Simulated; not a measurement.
# In2Na2P4K4, r2SCAN: a self-consistent calculation at fixed positions

Program: an electronic-structure code (development build), plane waves with its own PAW datasets. The cell is a known structure type with other elements put in, at an estimated volume. It was generated, and needn't be a real material.

## Input

Lengths are in Å, energies in eV and positions fractional. Keys for the starting density, mixing and convergence are left out.

```yaml
crystal:
  lattice:
    - [0.0, 0.0, 6.560669]
    - [6.719856, 0.0, 0.0]
    - [3.359928, 7.389885, -3.280335]
  atoms:
    - { symbol: In, position: [0.75, 0.5, 0.0] }
    - { symbol: In, position: [0.25, 0.5, 0.0] }
    - { symbol: Na, position: [0.25, 0.0, 0.0] }
    - { symbol: Na, position: [0.75, 0.0, 0.0] }
    - { symbol: P, position: [0.59463, 0.60684, 0.18926] }
    - { symbol: P, position: [0.40537, 0.39316, 0.81074] }
    - { symbol: P, position: [0.90537, 0.7961, 0.81074] }
    - { symbol: P, position: [0.09463, 0.2039, 0.18926] }
    - { symbol: K, position: [0.82584, 0.41583, 0.65168] }
    - { symbol: K, position: [0.17416, 0.58417, 0.34832] }
    - { symbol: K, position: [0.67416, 0.06751, 0.34832] }
    - { symbol: K, position: [0.32584, 0.93249, 0.65168] }
kpoints:
  mp_grid: { grid: [3, 3, 3], shift: [0.0, 0.0, 0.5] }
magnetization:
  spin_polarized: false
scf:
  occupations: { method: fermi_dirac }
  lower_state_search: "off"
hamiltonian:
  pseudopotentials: { kind: paw }
  xc: r2scan
basis:
  ecutwfc: 500
```

## Result

- Free energy: -23414.2147 eV per cell, -1951.1846 eV per atom (its zero depends on the PAW datasets)
- Energy extrapolated to zero smearing: -23414.2146 eV per cell
- Valence electrons: 100
- k-points at the start of the run: 8
- Spin: not polarised

Electrons near each atom are the smooth valence density's integral over a sphere (radii in Å: In 1.40, Na 1.40, P 1.39, K 1.40). The spheres may overlap, only waves up to 11 Å⁻¹ are summed, and the values aren't ionic charges.

| Atom | Electrons |
|---|---|
| In 1 | 11.63 |
| In 2 | 11.63 |
| Na 3 | 8.33 |
| Na 4 | 8.33 |
| P 5 | 4.51 |
| P 6 | 4.51 |
| P 7 | 4.51 |
| P 8 | 4.51 |
| K 9 | 7.84 |
| K 10 | 7.84 |
| K 11 | 7.84 |
| K 12 | 7.84 |

Long-wave Fourier components of the smooth valence density, as its integral over the cell times exp(-iG·r), in electrons:

| h k l | d, Å | Re | Im |
|---|---|---|---|
| 0 0 1 | 7.390 | 28.4 | 0.00 |
| 0 1 0 | 6.117 | -9.37 | 0.00 |
| 0 1 1 | 6.117 | -9.37 | 0.00 |
| 0 1 2 | 3.973 | -4.00 | 0.00 |
| 0 1 -1 | 3.973 | -4.00 | 0.00 |
| 1 1 1 | 3.962 | 9.45 | 0.00 |
| 1 -1 0 | 3.962 | -9.45 | 0.00 |
| 1 1 -1 | 3.962 | -9.45 | 0.00 |
| 1 -1 -2 | 3.962 | 9.45 | 0.00 |
| 0 0 2 | 3.695 | 16.3 | 0.00 |
| 0 2 1 | 3.360 | 0.84 | 0.00 |
| 2 0 -1 | 3.280 | 0.83 | 0.00 |
| 0 2 0 | 3.059 | 38.2 | 0.00 |
| 0 2 2 | 3.059 | 38.2 | 0.00 |

This state isn't known to be the ground state.
